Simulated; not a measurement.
# K2F6RhNa, a composed functional: a self-consistent calculation at fixed positions

Program: an electronic-structure code (development build), plane waves with its own PAW datasets. The cell matches entry 1539957 of the Crystallography Open Database, at 1.026 times its volume per atom.

## Input

Lengths are in Å, energies in eV and positions fractional. Keys for the starting density, mixing and convergence are left out.

```yaml
crystal:
  lattice:
    - [0.0, 4.216873, 4.216873]
    - [4.216873, 0.0, 4.216873]
    - [4.216873, 4.216873, 0.0]
  atoms:
    - { symbol: K, position: [0.25, 0.25, 0.25] }
    - { symbol: K, position: [0.75, 0.75, 0.75] }
    - { symbol: F, position: [0.762, 0.238, 0.238] }
    - { symbol: F, position: [0.238, 0.762, 0.238] }
    - { symbol: F, position: [0.238, 0.762, 0.762] }
    - { symbol: F, position: [0.762, 0.238, 0.762] }
    - { symbol: F, position: [0.238, 0.238, 0.762] }
    - { symbol: F, position: [0.762, 0.762, 0.238] }
    - { symbol: Rh, position: [0.0, 0.0, 0.0] }
    - { symbol: Na, position: [0.5, 0.5, 0.5] }
kpoints:
  mp_grid: { grid: [2, 2, 2], shift: [0, 0, 0] }
magnetization:
  spin_polarized: false
scf:
  occupations: { method: fermi_dirac }
hamiltonian:
  pseudopotentials: { kind: paw }
  xc:
    exchange: hjs_pbesol
    correlation: pbesol
    exx: { coeff: 0.344, omega: 0.219 }
basis:
  ecutwfc: 420
```

## Result

The hybrid ran on the mesh above. Its free energy and density were then corrected to a 4×4×4 mesh, by adding the change that a PBEsol run showed between the two meshes.

- Free energy: -15727.4357 eV per cell, -1572.7436 eV per atom (its zero depends on the PAW datasets)
- Valence electrons: 86
- k-points at the start of the run: 3
- Spin: not polarised

Electrons near each atom are the smooth valence density's integral over a sphere (radii in Å: K 1.40, F 0.96, Rh 1.40, Na 1.40). The spheres may overlap, only waves up to 11 Å⁻¹ are summed, and the values aren't ionic charges.

| Atom | Electrons |
|---|---|
| K 1 | 7.79 |
| K 2 | 7.79 |
| F 3 | 6.74 |
| F 4 | 6.74 |
| F 5 | 6.74 |
| F 6 | 6.74 |
| F 7 | 6.74 |
| F 8 | 6.74 |
| Rh 9 | 16.41 |
| Na 10 | 8.54 |

Long-wave Fourier components of the smooth valence density, as its integral over the cell times exp(-iG·r), in electrons:

| h k l | d, Å | Re | Im |
|---|---|---|---|
| 0 0 1 | 4.869 | 8.90 | 0.00 |
| 0 1 0 | 4.869 | 8.90 | 0.00 |
| 1 0 0 | 4.869 | 8.90 | 0.00 |
| 1 1 1 | 4.869 | 8.90 | 0.00 |
| 0 1 1 | 4.217 | 20.3 | 0.00 |
| 1 0 1 | 4.217 | 20.3 | 0.00 |
| 1 1 0 | 4.217 | 20.3 | 0.00 |
| 0 1 -1 | 2.982 | 16.3 | 0.00 |
| 1 0 -1 | 2.982 | 16.3 | 0.00 |
| 1 1 2 | 2.982 | 16.3 | 0.00 |
| 1 2 1 | 2.982 | 16.3 | 0.00 |
| 1 -1 0 | 2.982 | 16.3 | 0.00 |
| 2 1 1 | 2.982 | 16.3 | 0.00 |
| 0 1 2 | 2.543 | 2.09 | 0.00 |

This state isn't known to be the ground state.
